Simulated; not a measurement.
# O2SNd2, PBE: a self-consistent calculation at fixed positions

Program: an electronic-structure code (development build), plane waves with its own PAW datasets. The cell is strained, with displaced atoms. It was generated, and needn't be a real material.

## Input

Lengths are in Å, energies in eV and positions fractional. Keys for the starting density, mixing and convergence are left out.

```yaml
crystal:
  lattice:
    - [4.047072, 0.036121, -0.076057]
    - [-1.992254, 3.469251, 0.05067]
    - [-0.130873, 0.025118, 6.851464]
  atoms:
    - { symbol: O, position: [0.333111, 0.655577, 0.648776] }
    - { symbol: O, position: [0.662614, 0.319877, 0.362236] }
    - { symbol: S, position: [0.018724, 0.017038, 0.993914] }
    - { symbol: Nd, position: [0.341008, 0.670228, 0.288343] }
    - { symbol: Nd, position: [0.663873, 0.314415, 0.719674] }
kpoints:
  mp_grid: { grid: [5, 5, 3], shift: [0.0, 0.0, 0.5] }
magnetization:
  spin_polarized: false
scf:
  occupations: { method: fermi_dirac }
  lower_state_search: "off"
hamiltonian:
  pseudopotentials: { kind: paw }
  xc: pbe
basis:
  ecutwfc: 420
```

## Result

- Free energy: -16705.7186 eV per cell, -3341.1437 eV per atom (its zero depends on the PAW datasets)
- Energy extrapolated to zero smearing: -16705.1434 eV per cell
- Valence electrons: 46
- k-points at the start of the run: 38
- Spin: not polarised

Electrons near each atom are the smooth valence density's integral over a sphere (radii in Å: O 0.95, S 1.32, Nd 1.40). The spheres may overlap, only waves up to 11 Å⁻¹ are summed, and the values aren't ionic charges.

| Atom | Electrons |
|---|---|
| O 1 | 5.64 |
| O 2 | 5.64 |
| S 3 | 5.33 |
| Nd 4 | 11.50 |
| Nd 5 | 11.51 |

Long-wave Fourier components of the smooth valence density, as the integral over the cell of the density times exp(-iG·r), in electrons:

| h k l | d, Å | Re | Im |
|---|---|---|---|
| 0 0 1 | 6.848 | -6.89 | 0.58 |
| 1 0 0 | 3.526 | -10.0 | -0.35 |
| 0 1 0 | 3.487 | -8.34 | -1.08 |
| 1 -1 0 | 3.471 | -9.78 | 0.80 |
| 0 0 2 | 3.424 | -12.7 | 1.10 |
| 1 0 -1 | 3.173 | 12.8 | -0.49 |
| 1 -1 -1 | 3.143 | 2.33 | -0.04 |
| 0 1 1 | 3.117 | 12.7 | -0.04 |
| 1 0 1 | 3.099 | 2.31 | -0.02 |
| 0 1 -1 | 3.097 | 1.30 | -0.18 |
| 1 -1 1 | 3.052 | 11.9 | -0.70 |
| 1 0 -2 | 2.493 | 10.4 | 0.33 |
| 1 -1 -2 | 2.483 | 4.40 | -0.29 |
| 0 1 2 | 2.453 | 9.23 | 0.01 |

This state isn't known to be the ground state. Spin polarisation was switched off, and a magnetic state may lie much lower.
